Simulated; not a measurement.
# Ca2Al4, PBE: a self-consistent calculation at fixed positions

Program: an electronic-structure code (development build), plane waves with its own PAW datasets. The cell matches entry 1010450 of the Crystallography Open Database, at 0.975 times its volume per atom.

## Input

Lengths are in Å, energies in eV and positions fractional. Keys for the starting density, mixing and convergence are left out.

```yaml
crystal:
  lattice:
    - [0.0, 3.976865, 3.976865]
    - [3.976865, 0.0, 3.976865]
    - [3.976865, 3.976865, 0.0]
  atoms:
    - { symbol: Ca, position: [0.125, 0.125, 0.125] }
    - { symbol: Ca, position: [0.875, 0.875, 0.875] }
    - { symbol: Al, position: [0.5, 0.5, 0.5] }
    - { symbol: Al, position: [0.0, 0.5, 0.5] }
    - { symbol: Al, position: [0.5, 0.5, 0.0] }
    - { symbol: Al, position: [0.5, 0.0, 0.5] }
kpoints:
  mp_grid: { grid: [4, 4, 4], shift: [0.0, 0.0, 0.0] }
magnetization:
  spin_polarized: false
scf:
  occupations: { method: fermi_dirac }
  lower_state_search: "off"
hamiltonian:
  pseudopotentials: { kind: paw }
  xc: pbe
basis:
  ecutwfc: 420
```

## Result

- Free energy: -5785.7563 eV per cell, -964.2927 eV per atom (its zero depends on the PAW datasets)
- Energy extrapolated to zero smearing: -5785.6904 eV per cell
- Valence electrons: 32
- k-points at the start of the run: 8
- Spin: not polarised

Electrons near each atom are the smooth valence density's integral over a sphere (radii in Å: Ca 1.40, Al 1.40). The spheres may overlap, only waves up to 11 Å⁻¹ are summed, and the values aren't ionic charges.

| Atom | Electrons |
|---|---|
| Ca 1 | 8.53 |
| Ca 2 | 8.53 |
| Al 3 | 2.07 |
| Al 4 | 2.07 |
| Al 5 | 2.07 |
| Al 6 | 2.07 |

Long-wave Fourier components of the smooth valence density, as its integral over the cell times exp(-iG·r), in electrons:

| h k l | d, Å | Re | Im |
|---|---|---|---|
| 0 0 1 | 4.592 | 7.46 | 0.00 |
| 0 1 0 | 4.592 | 7.46 | 0.00 |
| 1 0 0 | 4.592 | 7.46 | 0.00 |
| 1 1 1 | 4.592 | -7.46 | 0.00 |
| 1 2 1 | 2.812 | -10.5 | 0.00 |
| 2 1 1 | 2.812 | -10.5 | 0.00 |
| 0 1 -1 | 2.812 | 10.5 | 0.00 |
| 1 0 -1 | 2.812 | 10.5 | 0.00 |
| 1 1 2 | 2.812 | -10.5 | 0.00 |
| 1 -1 0 | 2.812 | 10.5 | 0.00 |
| 0 1 2 | 2.398 | -6.54 | 0.00 |
| 0 2 1 | 2.398 | -6.54 | 0.00 |
| 1 0 2 | 2.398 | -6.54 | 0.00 |
| 1 1 -1 | 2.398 | 6.54 | 0.00 |

This state isn't known to be the ground state.
